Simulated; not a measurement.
# SeF2, PBE: a self-consistent calculation at fixed positions

Program: an electronic-structure code (development build), plane waves with its own PAW datasets. The system is an isolated atom, molecule or cluster in a periodic box.

## Input

Lengths are in Å, energies in eV and positions fractional. Keys for the starting density, mixing and convergence are left out.

```yaml
crystal:
  lattice:
    - [11.626666, 0.0, 0.0]
    - [0.0, 12.364924, 0.0]
    - [0.0, 0.0, 10.902603]
  atoms:
    - { symbol: Se, position: [0.555257401, 0.527602725, 0.537366607] }
    - { symbol: F, position: [0.566177598, 0.407920696, 0.462633393] }
    - { symbol: F, position: [0.433822402, 0.592079304, 0.487444165] }
kpoints:
  mp_grid: { grid: [1, 1, 1], shift: [0.0, 0.0, 0.0] }
magnetization:
  spin_polarized: false
scf:
  occupations: { method: fermi_dirac }
  lower_state_search: "off"
hamiltonian:
  pseudopotentials: { kind: paw }
  xc: pbe
basis:
  ecutwfc: 420
```

## Result

- Free energy: -7083.1562 eV per cell, -2361.0521 eV per atom (its zero depends on the PAW datasets)
- Energy extrapolated to zero smearing: -7083.1562 eV per cell
- Valence electrons: 30
- k-points at the start of the run: 1
- Spin: not polarised

Electrons near each atom are the smooth valence density's integral over a sphere (radii in Å: Se 1.40, F 0.96). The spheres may overlap, only waves up to 11 Å⁻¹ are summed, and the values aren't ionic charges.

| Atom | Electrons |
|---|---|
| Se 1 | 16.03 |
| F 2 | 6.74 |
| F 3 | 6.73 |

Long-wave Fourier components of the smooth valence density, as its integral over the cell times exp(-iG·r), in electrons:

| h k l | d, Å | Re | Im |
|---|---|---|---|
| 0 1 0 | 12.365 | -26.8 | 2.65 |
| 1 0 0 | 11.627 | -27.1 | 5.19 |
| 0 0 1 | 10.903 | -28.5 | 1.35 |
| 1 1 0 | 8.470 | 26.4 | -7.37 |
| 1 -1 0 | 8.470 | 22.1 | -2.58 |
| 0 1 1 | 8.178 | 24.3 | -4.21 |
| 0 1 -1 | 8.178 | 26.6 | -0.98 |
| 1 0 1 | 7.953 | 25.1 | -6.11 |
| 1 0 -1 | 7.953 | 26.4 | -3.52 |
| 1 1 1 | 6.689 | -23.4 | 7.86 |
| 1 1 -1 | 6.689 | -26.8 | 6.09 |
| 1 -1 1 | 6.689 | -21.2 | 4.46 |
| 1 -1 -1 | 6.689 | -20.7 | 0.11 |
| 0 2 0 | 6.183 | 18.6 | -4.84 |

This state isn't known to be the ground state.
